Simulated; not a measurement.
# Mn4As4Zn2, PBE: a self-consistent calculation at fixed positions

Program: an electronic-structure code (development build), plane waves with its own PAW datasets. The cell is strained, with displaced atoms. It was generated, and needn't be a real material.

## Input

Lengths are in Å, energies in eV and positions fractional. Keys for the starting density, mixing and convergence are left out.

```yaml
crystal:
  lattice:
    - [5.914554, 3.590312, -0.420253]
    - [-1.987206, 3.617484, -0.020427]
    - [-0.320524, -0.222872, 6.502328]
  atoms:
    - { symbol: Mn, position: [0.17498, 0.494927, 0.396316] }
    - { symbol: Mn, position: [0.653905, 0.97102, 0.373237] }
    - { symbol: Mn, position: [0.333971, 0.986046, 0.648646] }
    - { symbol: Mn, position: [0.825691, 0.516702, 0.641035] }
    - { symbol: As, position: [0.182489, 0.460306, 0.767772] }
    - { symbol: As, position: [0.629884, 0.006217, 0.726533] }
    - { symbol: As, position: [0.382519, 0.97065, 0.257737] }
    - { symbol: As, position: [0.820356, 0.574733, 0.254491] }
    - { symbol: Zn, position: [0.023149, 0.984671, 0.018615] }
    - { symbol: Zn, position: [0.517559, 0.485403, 0.012224] }
kpoints:
  mp_grid: { grid: [3, 5, 3], shift: [0.0, 0.5, 0.5] }
magnetization:
  spin_polarized: false
scf:
  occupations: { method: fermi_dirac }
  lower_state_search: "off"
hamiltonian:
  pseudopotentials: { kind: paw }
  xc: pbe
basis:
  ecutwfc: 420
```

## Result

- Free energy: -41651.7289 eV per cell, -4165.1729 eV per atom (its zero depends on the PAW datasets)
- Energy extrapolated to zero smearing: -41651.4488 eV per cell
- Valence electrons: 144
- k-points at the start of the run: 23
- Spin: not polarised

Electrons near each atom are the smooth valence density's integral over a sphere (radii in Å: Mn 1.40, As 1.40, Zn 1.40). The spheres may overlap, only waves up to 11 Å⁻¹ are summed, and the values aren't ionic charges.

| Atom | Electrons |
|---|---|
| Mn 1 | 14.29 |
| Mn 2 | 15.42 |
| Mn 3 | 14.87 |
| Mn 4 | 14.31 |
| As 5 | 14.23 |
| As 6 | 14.54 |
| As 7 | 14.63 |
| As 8 | 14.32 |
| Zn 9 | 10.89 |
| Zn 10 | 11.07 |

Long-wave Fourier components of the smooth valence density, as its integral over the cell times exp(-iG·r), in electrons:

| h k l | d, Å | Re | Im |
|---|---|---|---|
| 1 0 0 | 6.875 | -10.3 | -0.29 |
| 0 0 1 | 6.467 | -17.2 | 1.22 |
| 1 0 -1 | 5.020 | -3.27 | -3.01 |
| 1 0 1 | 4.452 | 8.40 | -0.62 |
| 0 1 0 | 4.123 | 1.36 | 8.41 |
| 1 1 0 | 3.604 | -36.5 | -1.03 |
| 0 1 -1 | 3.486 | -11.2 | -1.11 |
| 1 -1 0 | 3.472 | -21.1 | -1.41 |
| 0 1 1 | 3.467 | 8.19 | -4.81 |
| 2 0 0 | 3.438 | -18.9 | -5.05 |
| 1 1 -1 | 3.244 | 39.2 | -1.56 |
| 0 0 2 | 3.233 | -26.8 | -2.18 |
| 2 0 -1 | 3.198 | 21.7 | 4.50 |
| 1 -1 -1 | 3.132 | 36.5 | -1.92 |

This state isn't known to be the ground state.
